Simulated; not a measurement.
# SrGa4, a composed functional: a self-consistent calculation at fixed positions

Program: an electronic-structure code (development build), plane waves with its own PAW datasets. The cell is strained, with displaced atoms. It was generated, and needn't be a real material.

## Input

Lengths are in Å, energies in eV and positions fractional. Keys for the starting density, mixing and convergence are left out.

```yaml
crystal:
  lattice:
    - [0.021734, 4.529195, -0.124629]
    - [4.655515, 0.021734, 0.087285]
    - [2.232959, 2.426338, -5.402492]
  atoms:
    - { symbol: Sr, position: [0.99687, 0.978439, 0.999396] }
    - { symbol: Ga, position: [0.398734, 0.380239, 0.226605] }
    - { symbol: Ga, position: [0.602639, 0.642451, 0.736326] }
    - { symbol: Ga, position: [0.755641, 0.253213, 0.494357] }
    - { symbol: Ga, position: [0.232733, 0.745383, 0.495049] }
kpoints:
  mp_grid: { grid: [3, 3, 2], shift: [0, 0, 0] }
magnetization:
  spin_polarized: false
scf:
  occupations: { method: fermi_dirac, width: 0.0202 }
hamiltonian:
  pseudopotentials: { kind: paw }
  xc:
    exchange: pbe
    correlation: pbe
    exx: { coeff: 0.223, omega: 0.146 }
basis:
  ecutwfc: 420
```

## Result

The hybrid ran on the mesh above. Its free energy and density were then corrected to a 5×4×4 mesh, by adding the change that a PBE run showed between the two meshes.

- Free energy: -18682.0803 eV per cell, -3736.4161 eV per atom (its zero depends on the PAW datasets)
- Valence electrons: 62
- k-points at the start of the run: 10
- Spin: not polarised

Electrons near each atom are the smooth valence density's integral over a sphere (radii in Å: Sr 1.40, Ga 1.40). The spheres may overlap, only waves up to 11 Å⁻¹ are summed, and the values aren't ionic charges.

| Atom | Electrons |
|---|---|
| Sr 1 | 7.97 |
| Ga 2 | 12.01 |
| Ga 3 | 12.09 |
| Ga 4 | 11.97 |
| Ga 5 | 11.97 |

Long-wave Fourier components of the smooth valence density, as its integral over the cell times exp(-iG·r), in electrons:

| h k l | d, Å | Re | Im |
|---|---|---|---|
| 0 0 1 | 5.375 | -14.7 | -0.66 |
| 0 1 0 | 4.332 | -8.65 | 1.92 |
| 1 0 1 | 4.255 | -8.27 | -1.45 |
| 0 1 1 | 4.211 | -9.27 | 0.18 |
| 1 0 0 | 4.089 | -9.17 | 0.25 |
| 1 1 1 | 3.261 | 4.97 | 0.17 |
| 1 -1 0 | 3.226 | 4.53 | 0.05 |
| 0 1 -1 | 2.894 | 17.3 | -1.81 |
| 1 0 2 | 2.888 | 18.8 | 3.32 |
| 1 -1 1 | 2.851 | 19.3 | 0.19 |
| 1 1 2 | 2.805 | 20.7 | 2.43 |
| 0 1 2 | 2.787 | 14.7 | 2.34 |
| 1 1 0 | 2.772 | 23.2 | 1.20 |
| 1 0 -1 | 2.736 | 12.6 | -1.12 |

This state isn't known to be the ground state.
